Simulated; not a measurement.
# Se10Fe10, PBE: a self-consistent calculation at fixed positions

Program: an electronic-structure code (development build), plane waves with its own PAW datasets. The cell is a slab in vacuum. It was generated, and needn't be a real material.

## Input

Lengths are in Å, energies in eV and positions fractional. Keys for the starting density, mixing and convergence are left out.

```yaml
crystal:
  lattice:
    - [3.805681, 0.0, 0.0]
    - [-0.003807, -5.492018, 0.0]
    - [0.0, 0.0, 25.666601]
  atoms:
    - { symbol: Se, position: [0.944212, 0.242698, 0.110504] }
    - { symbol: Se, position: [0.014371, 0.243646, 0.250069] }
    - { symbol: Se, position: [0.999392, 0.259393, 0.385891] }
    - { symbol: Se, position: [0.951784, 0.342478, 0.549292] }
    - { symbol: Se, position: [0.989956, 0.368543, 0.681711] }
    - { symbol: Se, position: [0.491858, 0.802235, 0.038179] }
    - { symbol: Se, position: [0.495767, 0.777499, 0.190826] }
    - { symbol: Se, position: [0.469698, 0.769472, 0.319476] }
    - { symbol: Se, position: [0.480653, 0.811527, 0.468341] }
    - { symbol: Se, position: [0.521913, 0.840469, 0.607987] }
    - { symbol: Fe, position: [0.001278, 0.002564, 0.029925] }
    - { symbol: Fe, position: [0.065832, 0.019944, 0.190875] }
    - { symbol: Fe, position: [0.992161, 0.057377, 0.326172] }
    - { symbol: Fe, position: [0.984036, 0.044586, 0.469471] }
    - { symbol: Fe, position: [0.904039, 0.072336, 0.611507] }
    - { symbol: Fe, position: [0.528812, 0.036692, 0.113494] }
    - { symbol: Fe, position: [0.573366, 0.999604, 0.246329] }
    - { symbol: Fe, position: [0.499808, 0.000648, 0.398649] }
    - { symbol: Fe, position: [0.475224, 0.074115, 0.545493] }
    - { symbol: Fe, position: [0.368853, 0.097743, 0.680006] }
kpoints:
  mp_grid: { grid: [5, 4, 1], shift: [0.0, 0.5, 0.0] }
magnetization:
  spin_polarized: false
scf:
  occupations: { method: fermi_dirac }
  lower_state_search: "off"
hamiltonian:
  pseudopotentials: { kind: paw }
  xc: pbe
basis:
  ecutwfc: 420
```

## Result

- Free energy: -99488.2407 eV per cell, -4974.4120 eV per atom (its zero depends on the PAW datasets)
- Energy extrapolated to zero smearing: -99487.8525 eV per cell
- Valence electrons: 320
- k-points at the start of the run: 10
- Spin: not polarised

Electrons near each atom are the smooth valence density's integral over a sphere (radii in Å: Se 1.40, Fe 1.40). The spheres may overlap, only waves up to 11 Å⁻¹ are summed, and the values aren't ionic charges.

| Atom | Electrons |
|---|---|
| Se 1 | 15.61 |
| Se 2 | 15.91 |
| Se 3 | 15.86 |
| Se 4 | 15.20 |
| Se 5 | 15.18 |
| Se 6 | 15.32 |
| Se 7 | 16.00 |
| Se 8 | 15.15 |
| Se 9 | 15.53 |
| Se 10 | 15.94 |
| Fe 11 | 15.78 |
| Fe 12 | 16.87 |
| Fe 13 | 16.77 |
| Fe 14 | 15.89 |
| Fe 15 | 16.75 |
| Fe 16 | 16.42 |
| Fe 17 | 17.10 |
| Fe 18 | 16.28 |
| Fe 19 | 16.30 |
| Fe 20 | 15.80 |

Long-wave Fourier components of the smooth valence density, as the integral over the cell of the density times exp(-iG·r), in electrons:

| h k l | d, Å | Re | Im |
|---|---|---|---|
| 0 0 1 | 25.667 | -71.1 | -85.0 |
| 0 0 2 | 12.833 | 7.44 | -70.6 |
| 0 0 3 | 8.556 | 22.8 | 3.96 |
| 0 0 4 | 6.417 | -11.1 | -5.49 |
| 0 1 0 | 5.492 | 140 | -33.5 |
| 0 1 1 | 5.370 | -13.4 | -29.6 |
| 0 1 -1 | 5.370 | -31.1 | 75.0 |
| 0 0 5 | 5.133 | 7.10 | -28.7 |
| 0 1 2 | 5.049 | -5.77 | -12.8 |
| 0 1 -2 | 5.049 | 29.7 | 37.5 |
| 0 1 3 | 4.622 | 0.39 | -3.99 |
| 0 1 -3 | 4.622 | 5.99 | -2.94 |
| 0 0 6 | 4.278 | 6.45 | -27.3 |
| 0 1 4 | 4.172 | -0.80 | 17.3 |

This state isn't known to be the ground state. Spin polarisation was switched off, and a magnetic state may lie much lower.
